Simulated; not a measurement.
# Nb6P6S6, PBE: a self-consistent calculation at fixed positions

Program: an electronic-structure code (development build), plane waves with its own PAW datasets. The cell is a slab in vacuum. It was generated, and needn't be a real material.

## Input

Lengths are in Å, energies in eV and positions fractional. Keys for the starting density, mixing and convergence are left out.

```yaml
crystal:
  lattice:
    - [9.378766, 0.0, 0.0]
    - [-0.470973, -3.441396, 0.0]
    - [0.0, 0.0, 18.9867]
  atoms:
    - { symbol: Nb, position: [0.099398, 0.043416, 0.053822] }
    - { symbol: Nb, position: [0.687778, 0.896486, 0.231763] }
    - { symbol: Nb, position: [0.335257, 0.620117, 0.392027] }
    - { symbol: Nb, position: [0.477234, 0.724562, 0.105323] }
    - { symbol: Nb, position: [0.111883, 0.533005, 0.27754] }
    - { symbol: Nb, position: [0.741843, 0.295949, 0.430111] }
    - { symbol: P, position: [0.692763, 0.327468, 0.118327] }
    - { symbol: P, position: [0.326952, 0.137136, 0.297745] }
    - { symbol: P, position: [0.906187, 0.928047, 0.458759] }
    - { symbol: P, position: [0.880489, 0.473105, 0.050639] }
    - { symbol: P, position: [0.500115, 0.236241, 0.227015] }
    - { symbol: P, position: [0.095067, 0.128756, 0.371471] }
    - { symbol: S, position: [0.37639, 0.111661, 0.027323] }
    - { symbol: S, position: [0.968095, 0.008143, 0.190574] }
    - { symbol: S, position: [0.587769, 0.808884, 0.34322] }
    - { symbol: S, position: [0.239826, 0.592725, 0.138228] }
    - { symbol: S, position: [0.847052, 0.416293, 0.313906] }
    - { symbol: S, position: [0.451421, 0.233278, 0.491227] }
kpoints:
  mp_grid: { grid: [2, 5, 1], shift: [0.0, 0.5, 0.0] }
magnetization:
  spin_polarized: false
scf:
  occupations: { method: fermi_dirac }
  lower_state_search: "off"
hamiltonian:
  pseudopotentials: { kind: paw }
  xc: pbe
basis:
  ecutwfc: 420
```

## Result

- Free energy: -37266.0541 eV per cell, -2070.3363 eV per atom (its zero depends on the PAW datasets)
- Energy extrapolated to zero smearing: -37265.8819 eV per cell
- Valence electrons: 144
- k-points at the start of the run: 6
- Spin: not polarised

Electrons near each atom are the smooth valence density's integral over a sphere (radii in Å: Nb 1.40, P 1.39, S 1.32). The spheres may overlap, only waves up to 11 Å⁻¹ are summed, and the values aren't ionic charges.

| Atom | Electrons |
|---|---|
| Nb 1 | 11.05 |
| Nb 2 | 11.56 |
| Nb 3 | 11.26 |
| Nb 4 | 11.48 |
| Nb 5 | 11.43 |
| Nb 6 | 11.41 |
| P 7 | 4.72 |
| P 8 | 5.07 |
| P 9 | 4.73 |
| P 10 | 4.45 |
| P 11 | 5.06 |
| P 12 | 4.79 |
| S 13 | 5.44 |
| S 14 | 5.24 |
| S 15 | 5.52 |
| S 16 | 5.44 |
| S 17 | 5.44 |
| S 18 | 5.12 |

Long-wave Fourier components of the smooth valence density, as its integral over the cell times exp(-iG·r), in electrons:

| h k l | d, Å | Re | Im |
|---|---|---|---|
| 0 0 1 | 18.987 | -0.43 | -91.3 |
| 0 0 2 | 9.493 | -1.09 | 2.53 |
| 1 0 0 | 9.292 | -6.74 | -2.95 |
| 1 0 1 | 8.346 | 3.73 | -7.00 |
| 1 0 -1 | 8.346 | 3.57 | -13.1 |
| 1 0 2 | 6.641 | -5.19 | -2.00 |
| 1 0 -2 | 6.641 | -0.67 | -7.46 |
| 0 0 3 | 6.329 | 6.88 | -28.3 |
| 1 0 3 | 5.231 | 3.48 | -7.29 |
| 1 0 -3 | 5.231 | 16.0 | -20.6 |
| 0 0 4 | 4.747 | -0.41 | -8.41 |
| 2 0 0 | 4.646 | -1.66 | -3.09 |
| 2 0 1 | 4.513 | 3.99 | -5.12 |
| 2 0 -1 | 4.513 | 22.4 | -12.1 |

This state isn't known to be the ground state.
